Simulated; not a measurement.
# Ni2Bi3, PBE: a self-consistent calculation at fixed positions

Program: an electronic-structure code (development build), plane waves with its own PAW datasets. The cell is a crystal's, with a point defect. It was generated, and needn't be a real material.

## Input

Lengths are in Å, energies in eV and positions fractional. Keys for the starting density, mixing and convergence are left out.

```yaml
crystal:
  lattice:
    - [0.030737, 4.130113, 0.050485]
    - [6.253155, -2.016353, 0.007084]
    - [1.00129, -0.059613, -5.337297]
  atoms:
    - { symbol: Ni, position: [0.271209, 0.456653, 0.631332], spin: 2, spin_axis: [-0.9716, -0.23541, -0.02396] }
    - { symbol: Ni, position: [0.759029, 0.537768, 0.347874], spin: 2, spin_axis: [0.71766, -0.50987, -0.47433] }
    - { symbol: Bi, position: [0.417177, 0.835409, 0.303478] }
    - { symbol: Bi, position: [0.150919, 0.318898, 0.18066] }
    - { symbol: Bi, position: [0.857513, 0.700766, 0.814069] }
kpoints:
  mp_grid: { grid: [5, 3, 4], shift: [0.5, 0.0, 0.5] }
magnetization:
  noncollinear: true
  spin_orbit: false
scf:
  occupations: { method: fermi_dirac }
hamiltonian:
  pseudopotentials: { kind: paw }
  xc: pbe
basis:
  ecutwfc: 420
```

## Result

- Free energy: -48868.1816 eV per cell, -9773.6363 eV per atom (its zero depends on the PAW datasets)
- Energy extrapolated to zero smearing: -48868.1174 eV per cell
- Valence electrons: 81
- k-points at the start of the run: 30
- Spin: spinor wavefunctions, with every site's spin moment under 0.01 μB

Electrons near each atom are the smooth valence density's integral over a sphere (radii in Å: Ni 1.38, Bi 1.40). The spheres may overlap, only waves up to 11 Å⁻¹ are summed, and the values aren't ionic charges.

| Atom | Electrons |
|---|---|
| Ni 1 | 17.47 |
| Ni 2 | 17.62 |
| Bi 3 | 12.81 |
| Bi 4 | 12.81 |
| Bi 5 | 12.75 |

Long-wave Fourier components of the smooth valence density, as its integral over the cell times exp(-iG·r), in electrons:

| h k l | d, Å | Re | Im |
|---|---|---|---|
| 0 1 0 | 6.166 | -35.1 | 10.8 |
| 0 0 1 | 5.341 | -14.8 | -12.4 |
| 0 1 1 | 4.452 | 10.5 | -5.21 |
| 1 0 0 | 3.938 | 2.23 | -5.13 |
| 1 -1 0 | 3.892 | 10.4 | 4.21 |
| 0 1 -1 | 3.720 | 16.3 | 0.23 |
| 1 -1 -1 | 3.273 | 4.48 | -11.4 |
| 1 0 1 | 3.222 | 12.8 | 7.69 |
| 1 0 -1 | 3.120 | 1.57 | -2.68 |
| 0 2 0 | 3.083 | 8.39 | 9.38 |
| 1 -1 1 | 3.032 | -3.56 | 7.19 |
| 1 1 0 | 2.942 | -20.5 | -5.90 |
| 0 2 1 | 2.906 | -12.4 | -1.68 |
| 1 -2 0 | 2.885 | -28.7 | 7.79 |

This state isn't known to be the ground state.
